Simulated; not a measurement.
# I2BiYO6, PBEsol: a self-consistent calculation at fixed positions

Program: an electronic-structure code (development build), plane waves with its own PAW datasets. The cell is a known structure type with other elements put in, at an estimated volume. It was generated, and needn't be a real material.

## Input

Lengths are in Å, energies in eV and positions fractional. Keys for the starting density, mixing and convergence are left out.

```yaml
crystal:
  lattice:
    - [0.0, 4.371381, 4.371381]
    - [4.371381, 0.0, 4.371381]
    - [4.371381, 4.371381, 0.0]
  atoms:
    - { symbol: I, position: [0.25, 0.25, 0.25] }
    - { symbol: I, position: [0.75, 0.75, 0.75] }
    - { symbol: Bi, position: [0.0, 0.0, 0.0] }
    - { symbol: "Y", position: [0.5, 0.5, 0.5] }
    - { symbol: O, position: [0.754, 0.246, 0.246] }
    - { symbol: O, position: [0.246, 0.754, 0.246] }
    - { symbol: O, position: [0.246, 0.754, 0.754] }
    - { symbol: O, position: [0.754, 0.246, 0.754] }
    - { symbol: O, position: [0.246, 0.246, 0.754] }
    - { symbol: O, position: [0.754, 0.754, 0.246] }
kpoints:
  mp_grid: { grid: [4, 4, 4], shift: [0.0, 0.0, 0.0] }
magnetization:
  spin_polarized: false
scf:
  occupations: { method: cold, width: 0.2001 }
  lower_state_search: "off"
hamiltonian:
  pseudopotentials: { kind: paw }
  xc: pbesol
basis:
  ecutwfc: 420
```

## Result

- Free energy: -34258.5150 eV per cell, -3425.8515 eV per atom (its zero depends on the PAW datasets)
- Energy extrapolated to zero smearing: -34258.4962 eV per cell
- Valence electrons: 96
- k-points at the start of the run: 8
- Spin: not polarised

Electrons near each atom are the smooth valence density's integral over a sphere (radii in Å: I 1.40, Bi 1.40, Y 1.40, O 0.95). The spheres may overlap, only waves up to 11 Å⁻¹ are summed, and the values aren't ionic charges.

| Atom | Electrons |
|---|---|
| I 1 | 14.69 |
| I 2 | 14.69 |
| Bi 3 | 12.92 |
| Y 4 | 9.07 |
| O 5 | 5.51 |
| O 6 | 5.51 |
| O 7 | 5.51 |
| O 8 | 5.51 |
| O 9 | 5.51 |
| O 10 | 5.51 |

Long-wave Fourier components of the smooth valence density, as its integral over the cell times exp(-iG·r), in electrons:

| h k l | d, Å | Re | Im |
|---|---|---|---|
| 0 0 1 | 5.048 | 4.16 | 0.00 |
| 0 1 0 | 5.048 | 4.16 | 0.00 |
| 1 0 0 | 5.048 | 4.16 | 0.00 |
| 1 1 1 | 5.048 | 4.16 | 0.00 |
| 0 1 1 | 4.371 | 2.70 | 0.00 |
| 1 0 1 | 4.371 | 2.70 | 0.00 |
| 1 1 0 | 4.371 | 2.70 | 0.00 |
| 0 1 -1 | 3.091 | 24.8 | 0.00 |
| 1 0 -1 | 3.091 | 24.8 | 0.00 |
| 1 1 2 | 3.091 | 24.8 | 0.00 |
| 1 2 1 | 3.091 | 24.8 | 0.00 |
| 1 -1 0 | 3.091 | 24.8 | 0.00 |
| 2 1 1 | 3.091 | 24.8 | 0.00 |
| 0 1 2 | 2.636 | 2.04 | 0.00 |

This state isn't known to be the ground state.
